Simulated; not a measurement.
# O10Sr2P4, PBE: a self-consistent calculation at fixed positions

Program: an electronic-structure code (development build), plane waves with its own PAW datasets. The cell is a slab in vacuum. It was generated, and needn't be a real material.

## Input

Lengths are in Å, energies in eV and positions fractional. Keys for the starting density, mixing and convergence are left out.

```yaml
crystal:
  lattice:
    - [7.689405, 0.0, 0.0]
    - [1.84089, -5.466168, 0.0]
    - [0.0, 0.0, 13.582677]
  atoms:
    - { symbol: O, position: [0.811035, 0.095275, 0.067637] }
    - { symbol: O, position: [0.437685, 0.624716, 0.198329] }
    - { symbol: Sr, position: [0.878824, 0.749221, 0.167647] }
    - { symbol: Sr, position: [0.352999, 0.939362, 0.084523] }
    - { symbol: P, position: [0.284692, 0.665862, 0.306258] }
    - { symbol: O, position: [0.568847, 0.067909, 0.201716] }
    - { symbol: O, position: [0.677159, 0.623085, 0.073299] }
    - { symbol: P, position: [0.620379, 0.345034, 0.138961] }
    - { symbol: O, position: [0.814924, 0.378695, 0.249449] }
    - { symbol: O, position: [0.458375, 0.319802, 0.016002] }
    - { symbol: O, position: [0.144959, 0.435363, 0.243681] }
    - { symbol: O, position: [0.089679, 0.267456, 0.022003] }
    - { symbol: O, position: [0.128721, 0.752111, 0.027076] }
    - { symbol: O, position: [0.112205, 0.961093, 0.24209] }
    - { symbol: P, position: [0.041125, 0.219036, 0.282177] }
    - { symbol: P, position: [0.563192, 0.016792, 0.331567] }
kpoints:
  mp_grid: { grid: [3, 4, 1], shift: [0.5, 0.0, 0.0] }
magnetization:
  spin_polarized: false
scf:
  occupations: { method: fermi_dirac }
hamiltonian:
  pseudopotentials: { kind: paw }
  xc: pbe
basis:
  ecutwfc: 420
```

## Result

- Free energy: -15770.2270 eV per cell, -985.6392 eV per atom (its zero depends on the PAW datasets)
- Energy extrapolated to zero smearing: -15769.9086 eV per cell
- Valence electrons: 100
- k-points at the start of the run: 7
- Spin: not polarised

Electrons near each atom are the smooth valence density's integral over a sphere (radii in Å: O 0.95, Sr 1.40, P 1.39). The spheres may overlap, only waves up to 11 Å⁻¹ are summed, and the values aren't ionic charges.

| Atom | Electrons |
|---|---|
| O 1 | 5.40 |
| O 2 | 5.63 |
| Sr 3 | 8.19 |
| Sr 4 | 8.12 |
| P 5 | 4.31 |
| O 6 | 5.65 |
| O 7 | 5.49 |
| P 8 | 4.78 |
| O 9 | 5.62 |
| O 10 | 5.27 |
| O 11 | 5.64 |
| O 12 | 5.18 |
| O 13 | 5.24 |
| O 14 | 5.89 |
| P 15 | 6.67 |
| P 16 | 4.33 |

Long-wave Fourier components of the smooth valence density, as its integral over the cell times exp(-iG·r), in electrons:

| h k l | d, Å | Re | Im |
|---|---|---|---|
| 0 0 1 | 13.583 | 43.8 | -66.0 |
| 1 0 0 | 7.287 | 0.04 | -2.34 |
| 0 0 2 | 6.791 | -11.8 | -31.6 |
| 1 0 1 | 6.421 | -0.68 | -0.64 |
| 1 0 -1 | 6.421 | -2.61 | 1.08 |
| 0 1 0 | 5.466 | 2.31 | -0.69 |
| 1 1 0 | 5.250 | 3.97 | -2.06 |
| 0 1 1 | 5.071 | 3.16 | -0.68 |
| 0 1 -1 | 5.071 | -0.43 | 1.53 |
| 1 0 2 | 4.968 | 3.45 | 1.64 |
| 1 0 -2 | 4.968 | -11.1 | -6.04 |
| 1 1 1 | 4.897 | 0.17 | -1.69 |
| 1 1 -1 | 4.897 | 5.92 | 1.93 |
| 0 0 3 | 4.528 | 5.00 | 1.14 |

This state isn't known to be the ground state.
